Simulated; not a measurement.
# SbO6Ba2Zn, HSE06: a self-consistent calculation at fixed positions

Program: an electronic-structure code (development build), plane waves with its own PAW datasets. The cell is a known structure type with other elements put in, then strained and with its atoms displaced. It was generated, and needn't be a real material.

## Input

Lengths are in Å, energies in eV and positions fractional. Keys for the starting density, mixing and convergence are left out.

```yaml
crystal:
  lattice:
    - [-0.094932, 4.359621, 4.192018]
    - [4.192374, -0.071684, 4.16877]
    - [4.280078, 4.424078, -0.159389]
  atoms:
    - { symbol: Sb, position: [0.50598, 0.507673, 0.505679] }
    - { symbol: O, position: [0.727964, 0.255204, 0.254069] }
    - { symbol: O, position: [0.278558, 0.750902, 0.241122] }
    - { symbol: O, position: [0.243276, 0.749441, 0.779801] }
    - { symbol: O, position: [0.734706, 0.239176, 0.764317] }
    - { symbol: O, position: [0.220435, 0.248844, 0.755582] }
    - { symbol: O, position: [0.755946, 0.781985, 0.25224] }
    - { symbol: Ba, position: [0.253732, 0.24095, 0.26009] }
    - { symbol: Ba, position: [0.73962, 0.755011, 0.752549] }
    - { symbol: Zn, position: [0.017671, 0.008071, 0.002732] }
kpoints:
  mp_grid: { grid: [2, 2, 2], shift: [0, 0, 0] }
magnetization:
  spin_polarized: false
scf:
  occupations: { method: gaussian, width: 0.2122 }
hamiltonian:
  pseudopotentials: { kind: paw }
  xc: hse06
basis:
  ecutwfc: 420
```

## Result

The hybrid ran on the mesh above. Its free energy and density were then corrected to a 4×4×4 mesh, by adding the change that a PBE run showed between the two meshes.

- Free energy: -25120.5458 eV per cell, -2512.0546 eV per atom (its zero depends on the PAW datasets)
- Valence electrons: 83
- k-points at the start of the run: 8
- Spin: not polarised

Electrons near each atom are the smooth valence density's integral over a sphere (radii in Å: Sb 1.40, O 0.95, Ba 1.40, Zn 1.40). The spheres may overlap, only waves up to 11 Å⁻¹ are summed, and the values aren't ionic charges.

| Atom | Electrons |
|---|---|
| Sb 1 | 12.91 |
| O 2 | 5.57 |
| O 3 | 5.58 |
| O 4 | 5.57 |
| O 5 | 5.56 |
| O 6 | 5.58 |
| O 7 | 5.56 |
| Ba 8 | 7.31 |
| Ba 9 | 7.31 |
| Zn 10 | 11.47 |

Long-wave Fourier components of the smooth valence density, as its integral over the cell times exp(-iG·r), in electrons:

| h k l | d, Å | Re | Im |
|---|---|---|---|
| 0 0 1 | 5.112 | -0.05 | 0.14 |
| 1 0 0 | 5.013 | -3.01 | -0.59 |
| 0 1 0 | 4.970 | 0.39 | -0.05 |
| 1 1 1 | 4.863 | 1.10 | -0.53 |
| 1 0 1 | 4.426 | 19.8 | -0.85 |
| 0 1 1 | 4.281 | 20.0 | -1.11 |
| 1 1 0 | 4.256 | 19.9 | -1.94 |
| 0 1 -1 | 3.117 | 15.4 | 1.04 |
| 1 0 -1 | 3.085 | 15.4 | -3.33 |
| 1 -1 0 | 3.081 | 15.2 | 0.90 |
| 1 1 2 | 3.073 | 14.9 | -2.36 |
| 2 1 1 | 3.021 | 15.0 | -2.80 |
| 1 2 1 | 2.955 | 14.6 | -1.65 |
| 1 0 2 | 2.684 | 1.34 | -0.52 |

This state isn't known to be the ground state.
